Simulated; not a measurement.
# BaF8B2, r2SCAN: a self-consistent calculation at fixed positions

Program: an electronic-structure code (development build), plane waves with its own PAW datasets. The cell is strained, with displaced atoms. It was generated, and needn't be a real material.

## Input

Lengths are in Å, energies in eV and positions fractional. Keys for the starting density, mixing and convergence are left out.

```yaml
crystal:
  lattice:
    - [-0.009702, 5.154821, 0.021521]
    - [6.487747, -2.589518, 0.062308]
    - [1.785448, -0.022407, -4.541691]
  atoms:
    - { symbol: Ba, position: [0.990102, 0.006349, 0.985087] }
    - { symbol: F, position: [0.598747, 0.184927, 0.083448] }
    - { symbol: F, position: [0.403337, 0.781366, 0.932889] }
    - { symbol: F, position: [0.766046, 0.536585, 0.150222] }
    - { symbol: F, position: [0.234496, 0.472479, 0.86172] }
    - { symbol: F, position: [0.386188, 0.224746, 0.459038] }
    - { symbol: F, position: [0.157737, 0.759829, 0.546762] }
    - { symbol: F, position: [0.613889, 0.766076, 0.534819] }
    - { symbol: F, position: [0.849449, 0.231079, 0.457489] }
    - { symbol: B, position: [0.647404, 0.305839, 0.28337] }
    - { symbol: B, position: [0.330102, 0.694308, 0.690125] }
kpoints:
  mp_grid: { grid: [4, 3, 4], shift: [0.5, 0.5, 0.5] }
magnetization:
  spin_polarized: false
scf:
  occupations: { method: gaussian, width: 0.0836 }
  lower_state_search: "off"
hamiltonian:
  pseudopotentials: { kind: paw }
  xc: r2scan
basis:
  ecutwfc: 500
```

## Result

- Free energy: -12769.9478 eV per cell, -1160.9043 eV per atom (its zero depends on the PAW datasets)
- Energy extrapolated to zero smearing: -12769.9478 eV per cell
- Valence electrons: 72
- k-points at the start of the run: 24
- Spin: not polarised

Electrons near each atom are the smooth valence density's integral over a sphere (radii in Å: Ba 1.40, F 0.96, B 1.15). The spheres may overlap, only waves up to 11 Å⁻¹ are summed, and the values aren't ionic charges.

| Atom | Electrons |
|---|---|
| Ba 1 | 7.23 |
| F 2 | 6.83 |
| F 3 | 6.83 |
| F 4 | 6.84 |
| F 5 | 6.88 |
| F 6 | 6.85 |
| F 7 | 6.96 |
| F 8 | 6.82 |
| F 9 | 6.82 |
| B 10 | 5.42 |
| B 11 | 6.33 |

Long-wave Fourier components of the smooth valence density, as its integral over the cell times exp(-iG·r), in electrons:

| h k l | d, Å | Re | Im |
|---|---|---|---|
| 0 1 0 | 6.060 | -0.62 | 0.61 |
| 1 -1 0 | 4.744 | -7.82 | 2.07 |
| 1 0 0 | 4.743 | -7.71 | 0.17 |
| 0 0 1 | 4.561 | -0.64 | -0.46 |
| 0 1 1 | 4.491 | -13.9 | 0.10 |
| 1 -1 -1 | 3.560 | 14.4 | 0.90 |
| 1 0 1 | 3.527 | 14.4 | 1.16 |
| 1 -2 0 | 3.180 | 8.47 | -0.30 |
| 1 1 0 | 3.179 | 7.40 | 0.45 |
| 0 1 -1 | 3.147 | 8.44 | 0.63 |
| 1 0 -1 | 3.091 | -15.6 | -1.03 |
| 0 2 1 | 3.078 | 17.0 | -0.65 |
| 1 -1 1 | 3.071 | -14.5 | 1.76 |
| 1 -2 -1 | 3.048 | 0.17 | -1.95 |

This state isn't known to be the ground state.
